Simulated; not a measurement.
# NdP2Ni2, PBE: a self-consistent calculation at fixed positions

Program: an electronic-structure code (development build), plane waves with its own PAW datasets. The cell is strained, with displaced atoms. It was generated, and needn't be a real material.

## Input

Lengths are in Å, energies in eV and positions fractional. Keys for the starting density, mixing and convergence are left out.

```yaml
crystal:
  lattice:
    - [-0.099978, 3.948242, -0.014388]
    - [3.874287, -0.099978, -0.076066]
    - [1.978436, 1.941398, -4.682296]
  atoms:
    - { symbol: Nd, position: [0.051903, 0.932555, 0.012228] }
    - { symbol: P, position: [0.334967, 0.384603, 0.230248] }
    - { symbol: P, position: [0.568164, 0.641639, 0.736848] }
    - { symbol: Ni, position: [0.709311, 0.209384, 0.523892] }
    - { symbol: Ni, position: [0.293786, 0.813957, 0.490694] }
kpoints:
  mp_grid: { grid: [5, 5, 4], shift: [0.5, 0.0, 0.5] }
magnetization:
  spin_polarized: false
scf:
  occupations: { method: fermi_dirac }
  lower_state_search: "off"
hamiltonian:
  pseudopotentials: { kind: paw }
  xc: pbe
basis:
  ecutwfc: 420
```

## Result

- Free energy: -20523.3462 eV per cell, -4104.6692 eV per atom (its zero depends on the PAW datasets)
- Energy extrapolated to zero smearing: -20523.0844 eV per cell
- Valence electrons: 60
- k-points at the start of the run: 50
- Spin: not polarised

Electrons near each atom are the smooth valence density's integral over a sphere (radii in Å: Nd 1.40, P 1.39, Ni 1.38). The spheres may overlap, only waves up to 11 Å⁻¹ are summed, and the values aren't ionic charges.

| Atom | Electrons |
|---|---|
| Nd 1 | 11.83 |
| P 2 | 5.22 |
| P 3 | 5.74 |
| Ni 4 | 18.36 |
| Ni 5 | 18.47 |

Long-wave Fourier components of the smooth valence density, as its integral over the cell times exp(-iG·r), in electrons:

| h k l | d, Å | Re | Im |
|---|---|---|---|
| 0 0 1 | 4.634 | -21.5 | 0.71 |
| 1 0 1 | 3.641 | 9.10 | -4.92 |
| 0 1 1 | 3.621 | -2.61 | 3.51 |
| 1 0 0 | 3.618 | -3.65 | -3.72 |
| 0 1 0 | 3.521 | 13.3 | 2.87 |
| 1 -1 0 | 2.835 | -19.2 | -4.59 |
| 1 1 1 | 2.693 | -14.4 | 3.97 |
| 0 1 2 | 2.462 | 8.95 | 0.99 |
| 1 -1 -1 | 2.443 | 28.0 | -0.27 |
| 1 0 2 | 2.443 | 4.07 | -1.36 |
| 1 0 -1 | 2.422 | 14.6 | -0.59 |
| 1 -1 1 | 2.395 | 26.6 | -3.05 |
| 0 1 -1 | 2.369 | -4.87 | 2.19 |
| 1 1 2 | 2.364 | 26.2 | -4.12 |

This state isn't known to be the ground state.
